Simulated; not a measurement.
# K2PtCl5Se, PBE: a self-consistent calculation at fixed positions

Program: an electronic-structure code (development build), plane waves with its own PAW datasets. The cell is a crystal's, with a point defect. It was generated, and needn't be a real material.

## Input

Lengths are in Å, energies in eV and positions fractional. Keys for the starting density, mixing and convergence are left out.

```yaml
crystal:
  lattice:
    - [0.092945, 5.039851, 4.594579]
    - [4.841165, 0.024369, 4.663155]
    - [4.880645, 5.147908, -0.015111]
  atoms:
    - { symbol: K, position: [0.243879, 0.241891, 0.252778] }
    - { symbol: K, position: [0.750162, 0.735942, 0.749319] }
    - { symbol: Pt, position: [0.98446, 0.99021, 0.012417] }
    - { symbol: Cl, position: [0.771282, 0.247226, 0.223418] }
    - { symbol: Cl, position: [0.248483, 0.747047, 0.234835] }
    - { symbol: Cl, position: [0.245784, 0.761918, 0.751218] }
    - { symbol: Se, position: [0.764419, 0.229224, 0.757848] }
    - { symbol: Cl, position: [0.21639, 0.246059, 0.773644] }
    - { symbol: Cl, position: [0.755427, 0.744998, 0.253912] }
kpoints:
  mp_grid: { grid: [4, 3, 3], shift: [0.0, 0.0, 0.0] }
magnetization:
  spin_polarized: true
scf:
  occupations: { method: fermi_dirac, width: 0.0244 }
hamiltonian:
  pseudopotentials: { kind: paw }
  xc: pbe
total_charge: -2
basis:
  ecutwfc: 420
```

## Result

- Free energy: -26461.7981 eV per cell, -2940.1998 eV per atom (its zero depends on the PAW datasets)
- Energy extrapolated to zero smearing: -26461.7949 eV per cell
- Valence electrons: 89
- k-points at the start of the run: 19
- Spin: collinear, with every site's spin moment under 0.01 μB

Electrons near each atom are the smooth valence density's integral over a sphere (radii in Å: K 1.40, Pt 1.40, Cl 1.28, Se 1.40). The spheres may overlap, only waves up to 11 Å⁻¹ are summed, and the values aren't ionic charges.

| Atom | Electrons |
|---|---|
| K 1 | 7.85 |
| K 2 | 7.85 |
| Pt 3 | 17.53 |
| Cl 4 | 6.39 |
| Cl 5 | 6.31 |
| Cl 6 | 6.33 |
| Se 7 | 15.18 |
| Cl 8 | 6.39 |
| Cl 9 | 6.44 |

Long-wave Fourier components of the smooth valence density, as its integral over the cell times exp(-iG·r), in electrons:

| h k l | d, Å | Re | Im |
|---|---|---|---|
| 0 0 1 | 5.638 | 18.1 | 7.38 |
| 1 1 1 | 5.619 | 17.5 | 9.83 |
| 0 1 0 | 5.587 | 17.2 | -7.49 |
| 1 0 0 | 5.480 | 19.0 | 9.97 |
| 1 0 1 | 5.080 | 3.64 | 1.80 |
| 0 1 1 | 4.813 | 20.1 | -0.55 |
| 1 1 0 | 4.636 | 19.7 | -0.32 |
| 1 1 2 | 3.542 | 7.42 | -0.45 |
| 0 1 -1 | 3.454 | 7.21 | -1.14 |
| 1 -1 0 | 3.448 | 7.33 | 3.26 |
| 2 1 1 | 3.395 | 7.06 | 2.49 |
| 1 2 1 | 3.358 | 21.9 | 5.15 |
| 1 0 -1 | 3.320 | 22.3 | 1.21 |
| 1 0 2 | 3.055 | 8.87 | -7.99 |

This state isn't known to be the ground state.
